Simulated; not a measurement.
# InAg2Y, a composed functional: a self-consistent calculation at fixed positions

Program: an electronic-structure code (development build), plane waves with its own PAW datasets. The cell is a known structure type with other elements put in, at an estimated volume, with no exact symmetry. It was generated, and needn't be a real material.

## Input

Lengths are in Å, energies in eV and positions fractional. Keys for the starting density, mixing and convergence are left out.

```yaml
crystal:
  lattice:
    - [0.00144897, 3.50531734, 3.50192981]
    - [3.49886833, 0.00385831, 3.49951948]
    - [3.49251051, 3.49654919, 0.01021613]
  atoms:
    - { symbol: In, position: [0.006376, 0.021089, 0.971326] }
    - { symbol: Ag, position: [0.225044, 0.263825, 0.246675] }
    - { symbol: Ag, position: [0.74121, 0.780446, 0.745173] }
    - { symbol: "Y", position: [0.506481, 0.485626, 0.518878] }
kpoints:
  mp_grid: { grid: [5, 5, 5], shift: [0.5, 0.0, 0.5] }
magnetization:
  spin_polarized: false
scf:
  occupations: { method: fermi_dirac, width: 0.1071 }
  lower_state_search: "off"
hamiltonian:
  pseudopotentials: { kind: paw }
  xc: { exchange: r2scan, correlation: pbesol }
basis:
  ecutwfc: 500
```

## Result

- Free energy: -24713.6844 eV per cell, -6178.4211 eV per atom (its zero depends on the PAW datasets)
- Energy extrapolated to zero smearing: -24713.6556 eV per cell
- Valence electrons: 62
- k-points at the start of the run: 63
- Spin: not polarised

Electrons near each atom are the smooth valence density's integral over a sphere (radii in Å: In 1.40, Ag 1.40, Y 1.40). The spheres may overlap, only waves up to 11 Å⁻¹ are summed, and the values aren't ionic charges.

| Atom | Electrons |
|---|---|
| In 1 | 11.48 |
| Ag 2 | 18.16 |
| Ag 3 | 18.15 |
| Y 4 | 8.85 |

Long-wave Fourier components of the smooth valence density, as the integral over the cell of the density times exp(-iG·r), in electrons:

| h k l | d, Å | Re | Im |
|---|---|---|---|
| 1 1 1 | 4.043 | -0.44 | 0.58 |
| 1 0 0 | 4.041 | 4.01 | 0.08 |
| 0 1 0 | 4.037 | 4.00 | -2.10 |
| 0 0 1 | 4.028 | 2.26 | 2.51 |
| 1 0 1 | 3.499 | -13.2 | -3.47 |
| 1 1 0 | 3.496 | -13.3 | -0.24 |
| 0 1 1 | 3.495 | -13.1 | 3.41 |
| 2 1 1 | 2.477 | 31.4 | 1.45 |
| 1 -1 0 | 2.474 | 31.0 | 5.27 |
| 1 2 1 | 2.474 | 31.2 | -3.79 |
| 1 1 2 | 2.471 | 31.4 | 0.80 |
| 1 0 -1 | 2.469 | 31.3 | 0.68 |
| 0 1 -1 | 2.469 | 30.9 | -4.59 |
| 2 0 1 | 2.112 | 0.28 | 0.73 |

This state isn't known to be the ground state.
